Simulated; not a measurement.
# Fe4Ni3Cd, PBE: a self-consistent calculation at fixed positions

Program: an electronic-structure code (development build), plane waves with its own PAW datasets. The cell is a crystal's, with a point defect. It was generated, and needn't be a real material.

## Input

Lengths are in Å, energies in eV and positions fractional. Keys for the starting density, mixing and convergence are left out.

```yaml
crystal:
  lattice:
    - [5.405561, 2.590449, 0.034092]
    - [-0.046291, 5.273482, 0.076022]
    - [-0.002771, 0.053753, 3.767195]
  atoms:
    - { symbol: Fe, position: [0.02478, 0.954552, 0.961927] }
    - { symbol: Fe, position: [0.995411, 0.567956, 0.010652] }
    - { symbol: Fe, position: [0.471891, 0.279451, 0.92294] }
    - { symbol: Fe, position: [0.52373, 0.748715, 0.953199] }
    - { symbol: Ni, position: [0.265422, 0.107905, 0.483501] }
    - { symbol: Ni, position: [0.247374, 0.622899, 0.437494] }
    - { symbol: Ni, position: [0.771067, 0.359532, 0.515447] }
    - { symbol: Cd, position: [0.791729, 0.877919, 0.51317] }
kpoints:
  mp_grid: { grid: [4, 4, 5], shift: [0.5, 0.5, 0.5] }
magnetization:
  spin_polarized: false
scf:
  occupations: { method: fermi_dirac }
  lower_state_search: "off"
hamiltonian:
  pseudopotentials: { kind: paw }
  xc: pbe
basis:
  ecutwfc: 420
```

## Result

- Free energy: -43689.5629 eV per cell, -5461.1954 eV per atom (its zero depends on the PAW datasets)
- Energy extrapolated to zero smearing: -43689.2119 eV per cell
- Valence electrons: 138
- k-points at the start of the run: 40
- Spin: not polarised

Electrons near each atom are the smooth valence density's integral over a sphere (radii in Å: Fe 1.40, Ni 1.38, Cd 1.40). The spheres may overlap, only waves up to 11 Å⁻¹ are summed, and the values aren't ionic charges.

| Atom | Electrons |
|---|---|
| Fe 1 | 15.98 |
| Fe 2 | 16.01 |
| Fe 3 | 15.57 |
| Fe 4 | 15.55 |
| Ni 5 | 17.51 |
| Ni 6 | 17.80 |
| Ni 7 | 17.53 |
| Cd 8 | 19.35 |

Long-wave Fourier components of the smooth valence density, as its integral over the cell times exp(-iG·r), in electrons:

| h k l | d, Å | Re | Im |
|---|---|---|---|
| 1 0 0 | 5.428 | 5.57 | -1.77 |
| 0 1 0 | 4.774 | 0.99 | 10.4 |
| 1 1 0 | 4.710 | 1.68 | 10.5 |
| 0 0 1 | 3.766 | -10.0 | 7.32 |
| 1 0 -1 | 3.096 | 5.64 | 4.22 |
| 1 0 1 | 3.093 | -10.8 | -8.21 |
| 1 -1 0 | 3.008 | 3.70 | -11.4 |
| 0 1 1 | 2.996 | 0.22 | 14.7 |
| 1 1 1 | 2.978 | -2.16 | 4.62 |
| 2 1 0 | 2.960 | 5.31 | 9.45 |
| 0 1 -1 | 2.920 | -8.57 | 4.87 |
| 1 1 -1 | 2.906 | -3.54 | 3.15 |
| 2 0 0 | 2.714 | -7.59 | 9.59 |
| 1 2 0 | 2.636 | -12.1 | -6.16 |

This state isn't known to be the ground state.
